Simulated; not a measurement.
# Cd4Pd2O8, r2SCAN: a self-consistent calculation at fixed positions

Program: an electronic-structure code (development build), plane waves with its own PAW datasets. The cell is a slab in vacuum. It was generated, and needn't be a real material.

## Input

Lengths are in Å, energies in eV and positions fractional. Keys for the starting density, mixing and convergence are left out.

```yaml
crystal:
  lattice:
    - [9.104121, 0.0, 0.0]
    - [0.021692, 6.220511, 0.0]
    - [0.0, 0.0, 18.65401287]
  atoms:
    - { symbol: Cd, position: [0.629316, 0.127992, 0.4575069] }
    - { symbol: Cd, position: [0.385274, 0.88769, 0.54286193] }
    - { symbol: Cd, position: [0.880943, 0.393526, 0.54343878] }
    - { symbol: Cd, position: [0.626965, 0.625751, 0.46240765] }
    - { symbol: Pd, position: [0.001684, 0.87643, 0.45566603] }
    - { symbol: Pd, position: [0.247064, 0.380938, 0.45962439] }
    - { symbol: O, position: [0.37528, 0.629575, 0.45653213] }
    - { symbol: O, position: [0.628219, 0.392278, 0.54433397] }
    - { symbol: O, position: [0.635314, 0.886406, 0.54183392] }
    - { symbol: O, position: [0.874502, 0.135321, 0.45753489] }
    - { symbol: O, position: [0.132116, 0.386684, 0.5428548] }
    - { symbol: O, position: [0.879027, 0.628405, 0.45777858] }
    - { symbol: O, position: [0.377793, 0.125031, 0.45695749] }
    - { symbol: O, position: [0.130786, 0.882662, 0.54056716] }
kpoints:
  mp_grid: { grid: [2, 3, 1], shift: [0.0, 0.0, 0.0] }
magnetization:
  spin_polarized: false
scf:
  occupations: { method: fermi_dirac }
  lower_state_search: "off"
hamiltonian:
  pseudopotentials: { kind: paw }
  xc: r2scan
efield:
  axis: 3
  dipole_correction: true
basis:
  ecutwfc: 500
```

## Result

- Free energy: -51571.8594 eV per cell, -3683.7042 eV per atom (its zero depends on the PAW datasets)
- Energy extrapolated to zero smearing: -51571.7408 eV per cell
- Valence electrons: 164
- k-points at the start of the run: 4
- Spin: not polarised

Electrons near each atom are the smooth valence density's integral over a sphere (radii in Å: Cd 1.40, Pd 1.40, O 0.95). The spheres may overlap, only waves up to 11 Å⁻¹ are summed, and the values aren't ionic charges.

| Atom | Electrons |
|---|---|
| Cd 1 | 18.70 |
| Cd 2 | 18.60 |
| Cd 3 | 18.61 |
| Cd 4 | 18.78 |
| Pd 5 | 17.33 |
| Pd 6 | 17.41 |
| O 7 | 5.55 |
| O 8 | 5.50 |
| O 9 | 5.50 |
| O 10 | 5.54 |
| O 11 | 5.51 |
| O 12 | 5.59 |
| O 13 | 5.55 |
| O 14 | 5.45 |

Long-wave Fourier components of the smooth valence density, as its integral over the cell times exp(-iG·r), in electrons:

| h k l | d, Å | Re | Im |
|---|---|---|---|
| 0 0 1 | 18.654 | -157 | -8.56 |
| 0 0 2 | 9.327 | 136 | 15.9 |
| 1 0 0 | 9.104 | -9.28 | 10.5 |
| 1 0 1 | 8.182 | 11.1 | -8.52 |
| 1 0 -1 | 8.182 | 6.96 | -11.7 |
| 1 0 2 | 6.515 | -12.2 | 5.81 |
| 1 0 -2 | 6.515 | -4.30 | 12.0 |
| 0 1 0 | 6.221 | -1.17 | 0.87 |
| 0 0 3 | 6.218 | -104 | -21.3 |
| 0 1 1 | 5.901 | 1.09 | -1.73 |
| 0 1 -1 | 5.901 | 1.38 | -0.07 |
| 0 1 2 | 5.175 | -1.12 | 2.42 |
| 0 1 -2 | 5.175 | -1.69 | -0.49 |
| 1 1 0 | 5.144 | -4.05 | -12.2 |

This state isn't known to be the ground state.
